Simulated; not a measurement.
# Pb2Br2F2, Hartree-Fock: a self-consistent calculation at fixed positions

Program: an electronic-structure code (development build), plane waves with its own PAW datasets. The cell is strained, with displaced atoms. It was generated, and needn't be a real material.

## Input

Lengths are in Å, energies in eV and positions fractional. Keys for the starting density, mixing and convergence are left out.

```yaml
crystal:
  lattice:
    - [4.218359, -0.007517, 0.009316]
    - [-0.007517, 4.235056, 0.096868]
    - [0.016916, 0.175891, 7.80798]
  atoms:
    - { symbol: Pb, position: [0.984159, 0.507283, 0.195205] }
    - { symbol: Pb, position: [0.543574, 0.988707, 0.826964] }
    - { symbol: Br, position: [0.938066, 0.50634, 0.640498] }
    - { symbol: Br, position: [0.507947, 0.057726, 0.341904] }
    - { symbol: F, position: [0.515219, 0.521427, 0.997323] }
    - { symbol: F, position: [0.033649, 0.001862, 0.02271] }
kpoints:
  mp_grid: { grid: [3, 3, 1], shift: [0, 0, 0] }
magnetization:
  spin_polarized: false
scf:
  occupations: { method: methfessel_paxton, width: 0.0418 }
hamiltonian:
  pseudopotentials: { kind: paw }
  xc: hf
basis:
  ecutwfc: 420
```

## Result

The hybrid ran on the mesh above. Its free energy and density were then corrected to a 4×4×3 mesh, by adding the change that a PBE run showed between the two meshes.

- Free energy: -30634.8386 eV per cell, -5105.8064 eV per atom (its zero depends on the PAW datasets)
- Valence electrons: 56
- k-points at the start of the run: 5
- Spin: not polarised

Electrons near each atom are the smooth valence density's integral over a sphere (radii in Å: Pb 1.40, Br 1.40, F 0.96). The spheres may overlap, only waves up to 11 Å⁻¹ are summed, and the values aren't ionic charges.

| Atom | Electrons |
|---|---|
| Pb 1 | 11.63 |
| Pb 2 | 11.62 |
| Br 3 | 6.16 |
| Br 4 | 6.19 |
| F 5 | 6.84 |
| F 6 | 6.83 |

Long-wave Fourier components of the smooth valence density, as its integral over the cell times exp(-iG·r), in electrons:

| h k l | d, Å | Re | Im |
|---|---|---|---|
| 0 0 1 | 7.802 | 16.1 | -1.96 |
| 0 1 0 | 4.232 | -0.26 | 0.42 |
| 1 0 0 | 4.218 | -0.16 | 4.76 |
| 0 0 2 | 3.901 | -2.76 | -0.13 |
| 0 1 1 | 3.793 | 0.11 | 10.9 |
| 1 0 1 | 3.718 | -3.83 | -11.0 |
| 1 0 -1 | 3.704 | 1.18 | 10.2 |
| 0 1 -1 | 3.651 | 3.06 | -7.01 |
| 1 -1 0 | 2.993 | -8.63 | -1.62 |
| 1 1 0 | 2.982 | -9.05 | -1.22 |
| 0 1 2 | 2.935 | 1.62 | 14.5 |
| 1 0 2 | 2.870 | -1.88 | -19.1 |
| 1 0 -2 | 2.858 | -0.69 | 14.0 |
| 1 -1 -1 | 2.822 | 11.1 | 0.71 |

This state isn't known to be the ground state.
